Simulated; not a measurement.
# Te2Zn4Cl4O6, PBE: a self-consistent calculation at fixed positions

Program: an electronic-structure code (development build), plane waves with its own PAW datasets. The cell is a known structure type with other elements put in, then strained and with its atoms displaced. It was generated, and needn't be a real material.

## Input

Lengths are in Å, energies in eV and positions fractional. Keys for the starting density, mixing and convergence are left out.

```yaml
crystal:
  lattice:
    - [6.026412, -0.115766, 0.055443]
    - [0.667612, 6.195342, 0.022608]
    - [2.751025, 2.484892, 6.940286]
  atoms:
    - { symbol: Te, position: [0.218557, 0.222445, 0.783059] }
    - { symbol: Te, position: [0.780776, 0.756526, 0.230045] }
    - { symbol: Zn, position: [0.730129, 0.55856, 0.715505] }
    - { symbol: Zn, position: [0.288666, 0.413117, 0.277093] }
    - { symbol: Zn, position: [0.263437, 0.801005, 0.558825] }
    - { symbol: Zn, position: [0.725815, 0.178717, 0.485133] }
    - { symbol: Cl, position: [0.143688, 0.073429, 0.240494] }
    - { symbol: Cl, position: [0.848783, 0.895882, 0.750316] }
    - { symbol: Cl, position: [0.702326, 0.287477, 0.111313] }
    - { symbol: Cl, position: [0.294057, 0.692936, 0.913921] }
    - { symbol: O, position: [0.507596, 0.338196, 0.712712] }
    - { symbol: O, position: [0.495259, 0.694204, 0.280858] }
    - { symbol: O, position: [0.324419, 0.162101, 0.54341] }
    - { symbol: O, position: [0.677541, 0.813658, 0.475601] }
    - { symbol: O, position: [0.084818, 0.503351, 0.670996] }
    - { symbol: O, position: [0.921845, 0.491286, 0.356931] }
kpoints:
  mp_grid: { grid: [3, 3, 3], shift: [0.0, 0.0, 0.0] }
magnetization:
  spin_polarized: false
scf:
  occupations: { method: fermi_dirac }
  lower_state_search: "off"
hamiltonian:
  pseudopotentials: { kind: paw }
  xc: pbe
basis:
  ecutwfc: 420
```

## Result

- Free energy: -34959.2269 eV per cell, -2184.9517 eV per atom (its zero depends on the PAW datasets)
- Energy extrapolated to zero smearing: -34959.2269 eV per cell
- Valence electrons: 144
- k-points at the start of the run: 14
- Spin: not polarised

Electrons near each atom are the smooth valence density's integral over a sphere (radii in Å: Te 1.40, Zn 1.40, Cl 1.28, O 0.95). The spheres may overlap, only waves up to 11 Å⁻¹ are summed, and the values aren't ionic charges.

| Atom | Electrons |
|---|---|
| Te 1 | 14.85 |
| Te 2 | 15.16 |
| Zn 3 | 11.25 |
| Zn 4 | 10.98 |
| Zn 5 | 11.07 |
| Zn 6 | 10.98 |
| Cl 7 | 6.22 |
| Cl 8 | 6.27 |
| Cl 9 | 6.21 |
| Cl 10 | 6.21 |
| O 11 | 5.83 |
| O 12 | 5.89 |
| O 13 | 5.69 |
| O 14 | 5.69 |
| O 15 | 5.75 |
| O 16 | 5.72 |

Long-wave Fourier components of the smooth valence density, as its integral over the cell times exp(-iG·r), in electrons:

| h k l | d, Å | Re | Im |
|---|---|---|---|
| 0 0 1 | 6.908 | -30.1 | 2.95 |
| 0 1 0 | 5.821 | -12.6 | 0.52 |
| 1 0 0 | 5.638 | -3.94 | 0.21 |
| 0 1 1 | 5.488 | 7.29 | -1.02 |
| 1 0 1 | 5.364 | 16.4 | -2.18 |
| 1 1 1 | 4.492 | 7.08 | 1.18 |
| 1 -1 0 | 4.137 | 17.6 | -2.61 |
| 1 1 0 | 3.968 | -13.7 | -0.43 |
| 0 1 -1 | 3.842 | -12.7 | -0.57 |
| 1 0 -1 | 3.777 | -7.47 | -4.01 |
| 1 1 2 | 3.592 | 28.9 | -3.65 |
| 0 1 2 | 3.562 | 24.7 | -1.52 |
| 1 -1 1 | 3.558 | 25.1 | -2.21 |
| 1 -1 -1 | 3.541 | -3.21 | 3.82 |

This state isn't known to be the ground state.
